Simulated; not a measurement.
# Ge2Te2Hf2, a composed functional: a self-consistent calculation at fixed positions

Program: an electronic-structure code (development build), plane waves with its own PAW datasets. The cell is a known structure type with other elements put in, at an estimated volume. It was generated, and needn't be a real material.

## Input

Lengths are in Å, energies in eV and positions fractional. Keys for the starting density, mixing and convergence are left out.

```yaml
crystal:
  lattice:
    - [3.879112, 0.0, 0.0]
    - [0.0, 3.879112, 0.0]
    - [0.0, 0.0, 8.628165]
  atoms:
    - { symbol: Ge, position: [0.0, 0.0, 0.0] }
    - { symbol: Ge, position: [0.5, 0.5, 0.0] }
    - { symbol: Te, position: [0.0, 0.5, 0.628] }
    - { symbol: Te, position: [0.5, 0.0, 0.372] }
    - { symbol: Hf, position: [0.0, 0.5, 0.249] }
    - { symbol: Hf, position: [0.5, 0.0, 0.751] }
kpoints:
  mp_grid: { grid: [3, 3, 1], shift: [0, 0, 0] }
magnetization:
  spin_polarized: false
scf:
  occupations: { method: fermi_dirac, width: 0.1454 }
hamiltonian:
  pseudopotentials: { kind: paw }
  xc:
    exchange: pbe
    correlation: pbe
    exx: { coeff: 0.45, omega: 0.167 }
basis:
  ecutwfc: 420
```

## Result

The hybrid ran on the mesh above. Its free energy and density were then corrected to a 5×5×2 mesh, by adding the change that a PBE run showed between the two meshes.

- Free energy: -54018.2375 eV per cell, -9003.0396 eV per atom (its zero depends on the PAW datasets)
- Valence electrons: 112
- k-points at the start of the run: 3
- Spin: not polarised

Electrons near each atom are the smooth valence density's integral over a sphere (radii in Å: Ge 1.40, Te 1.40, Hf 1.40). The spheres may overlap, only waves up to 11 Å⁻¹ are summed, and the values aren't ionic charges.

| Atom | Electrons |
|---|---|
| Ge 1 | 13.02 |
| Ge 2 | 13.02 |
| Te 3 | 14.31 |
| Te 4 | 14.31 |
| Hf 5 | 23.80 |
| Hf 6 | 23.80 |

Long-wave Fourier components of the smooth valence density, as its integral over the cell times exp(-iG·r), in electrons:

| h k l | d, Å | Re | Im |
|---|---|---|---|
| 0 0 1 | 8.628 | 6.27 | 0.00 |
| 0 0 2 | 4.314 | -19.6 | 0.00 |
| 0 1 1 | 3.538 | 0.00 | 22.7 |
| 0 1 -1 | 3.538 | 0.00 | -22.7 |
| 1 0 1 | 3.538 | 0.00 | -22.7 |
| 1 0 -1 | 3.538 | 0.00 | 22.7 |
| 0 1 2 | 2.885 | 0.00 | 18.6 |
| 0 1 -2 | 2.885 | 0.00 | -18.6 |
| 1 0 2 | 2.885 | 0.00 | -18.6 |
| 1 0 -2 | 2.885 | 0.00 | 18.6 |
| 0 0 3 | 2.876 | 31.4 | 0.00 |
| 1 1 0 | 2.743 | -31.4 | 0.00 |
| 1 -1 0 | 2.743 | -31.4 | 0.00 |
| 1 1 1 | 2.614 | 29.0 | 0.00 |

This state isn't known to be the ground state.
